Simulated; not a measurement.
# Te4Au2I2, a composed functional: a self-consistent calculation at fixed positions

Program: an electronic-structure code (development build), plane waves with its own PAW datasets. The cell matches entry 1510184 of the Crystallography Open Database, at 0.999 times its volume per atom.

## Input

Lengths are in Å, energies in eV and positions fractional. Keys for the starting density, mixing and convergence are left out.

```yaml
crystal:
  lattice:
    - [4.054768, 0.0, 0.0]
    - [0.0, 12.57518, 0.0]
    - [0.0, 0.0, 4.73956]
  atoms:
    - { symbol: Te, position: [0.5, 0.08158, 0.19745] }
    - { symbol: Te, position: [0.5, 0.41842, 0.19745] }
    - { symbol: Te, position: [0.5, 0.91842, 0.80255] }
    - { symbol: Te, position: [0.5, 0.58158, 0.80255] }
    - { symbol: Au, position: [0.0, 0.0, 0.5] }
    - { symbol: Au, position: [0.0, 0.5, 0.5] }
    - { symbol: I, position: [0.0, 0.25, 0.73103] }
    - { symbol: I, position: [0.0, 0.75, 0.26897] }
kpoints:
  mp_grid: { grid: [3, 1, 3], shift: [0, 0, 0] }
magnetization:
  spin_polarized: false
scf:
  occupations: { method: fermi_dirac, width: 0.0139 }
hamiltonian:
  pseudopotentials: { kind: paw }
  xc:
    exchange: pbe
    correlation: pbe
    exx: { coeff: 0.428, omega: 0.11 }
total_charge: -2
basis:
  ecutwfc: 420
```

## Result

The hybrid ran on the mesh above. Its free energy and density were then corrected to a 5×2×4 mesh, by adding the change that a PBE run showed between the two meshes.

- Free energy: -69280.7367 eV per cell, -8660.0921 eV per atom (its zero depends on the PAW datasets)
- Valence electrons: 138
- k-points at the start of the run: 4
- Spin: not polarised

Electrons near each atom are the smooth valence density's integral over a sphere (radii in Å: Te 1.40, Au 1.40, I 1.40). The spheres may overlap, only waves up to 11 Å⁻¹ are summed, and the values aren't ionic charges.

| Atom | Electrons |
|---|---|
| Te 1 | 14.20 |
| Te 2 | 14.20 |
| Te 3 | 14.20 |
| Te 4 | 14.20 |
| Au 5 | 18.07 |
| Au 6 | 18.07 |
| I 7 | 15.20 |
| I 8 | 15.20 |

Long-wave Fourier components of the smooth valence density, as its integral over the cell times exp(-iG·r), in electrons:

| h k l | d, Å | Re | Im |
|---|---|---|---|
| 0 2 0 | 6.288 | 32.6 | 0.00 |
| 0 0 1 | 4.740 | -17.8 | 0.00 |
| 0 1 1 | 4.435 | 3.67 | 0.00 |
| 0 1 -1 | 4.435 | -3.67 | 0.00 |
| 1 0 0 | 4.055 | 7.77 | 0.00 |
| 0 2 1 | 3.785 | -17.5 | 0.00 |
| 0 2 -1 | 3.785 | -17.5 | 0.00 |
| 1 2 0 | 3.408 | -18.0 | 0.00 |
| 1 -2 0 | 3.408 | -18.0 | 0.00 |
| 0 4 0 | 3.144 | 27.7 | 0.00 |
| 0 3 1 | 3.140 | -57.8 | 0.00 |
| 0 3 -1 | 3.140 | 57.8 | 0.00 |
| 1 0 1 | 3.081 | -39.1 | 0.00 |
| 1 0 -1 | 3.081 | -39.1 | 0.00 |

This state isn't known to be the ground state.
